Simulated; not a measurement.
# Zn2, r2SCAN: a self-consistent calculation at fixed positions

Program: an electronic-structure code (development build), plane waves with its own PAW datasets. The system is an isolated atom, molecule or cluster in a periodic box.

## Input

Lengths are in Å, energies in eV and positions fractional. Keys for the starting density, mixing and convergence are left out.

```yaml
crystal:
  lattice:
    - [12.056231, 0.0, 0.0]
    - [0.0, 11.69506, 0.0]
    - [0.0, 0.0, 13.836286]
  atoms:
    - { symbol: Zn, position: [0.613214, 0.333584, 0.130955] }
    - { symbol: Zn, position: [0.654635, 0.283564, 0.316234] }
kpoints:
  mp_grid: { grid: [1, 1, 1], shift: [0.0, 0.0, 0.0] }
magnetization:
  spin_polarized: false
scf:
  occupations: { method: methfessel_paxton, width: 0.146 }
  lower_state_search: "off"
hamiltonian:
  pseudopotentials: { kind: paw }
  xc: r2scan
basis:
  ecutwfc: 500
```

## Result

- Free energy: -6648.4218 eV per cell, -3324.2109 eV per atom (its zero depends on the PAW datasets)
- Energy extrapolated to zero smearing: -6648.4218 eV per cell
- Valence electrons: 24
- k-points at the start of the run: 1
- Spin: not polarised

Electrons near each atom are the smooth valence density's integral over a sphere (radii in Å: Zn 1.40). The spheres may overlap, only waves up to 11 Å⁻¹ are summed, and the values aren't ionic charges.

| Atom | Electrons |
|---|---|
| Zn 1 | 10.89 |
| Zn 2 | 10.89 |

Long-wave Fourier components of the smooth valence density, as its integral over the cell times exp(-iG·r), in electrons:

| h k l | d, Å | Re | Im |
|---|---|---|---|
| 0 0 1 | 13.836 | 3.23 | -19.3 |
| 1 0 0 | 12.056 | -15.4 | 17.3 |
| 0 1 0 | 11.695 | -8.28 | -21.5 |
| 1 0 1 | 9.090 | 10.8 | 13.5 |
| 1 0 -1 | 9.090 | -17.4 | -11.0 |
| 0 1 1 | 8.932 | -20.3 | 4.17 |
| 0 1 -1 | 8.932 | 14.5 | -8.55 |
| 1 1 0 | 8.394 | 21.2 | 8.02 |
| 1 -1 0 | 8.394 | -9.92 | -19.4 |
| 1 1 1 | 7.177 | 9.50 | -16.3 |
| 1 1 -1 | 7.177 | -3.53 | 17.9 |
| 1 -1 1 | 7.177 | -13.6 | 4.32 |
| 1 -1 -1 | 7.177 | 17.1 | -12.7 |
| 0 0 2 | 6.918 | -8.16 | -2.81 |

This state isn't known to be the ground state.
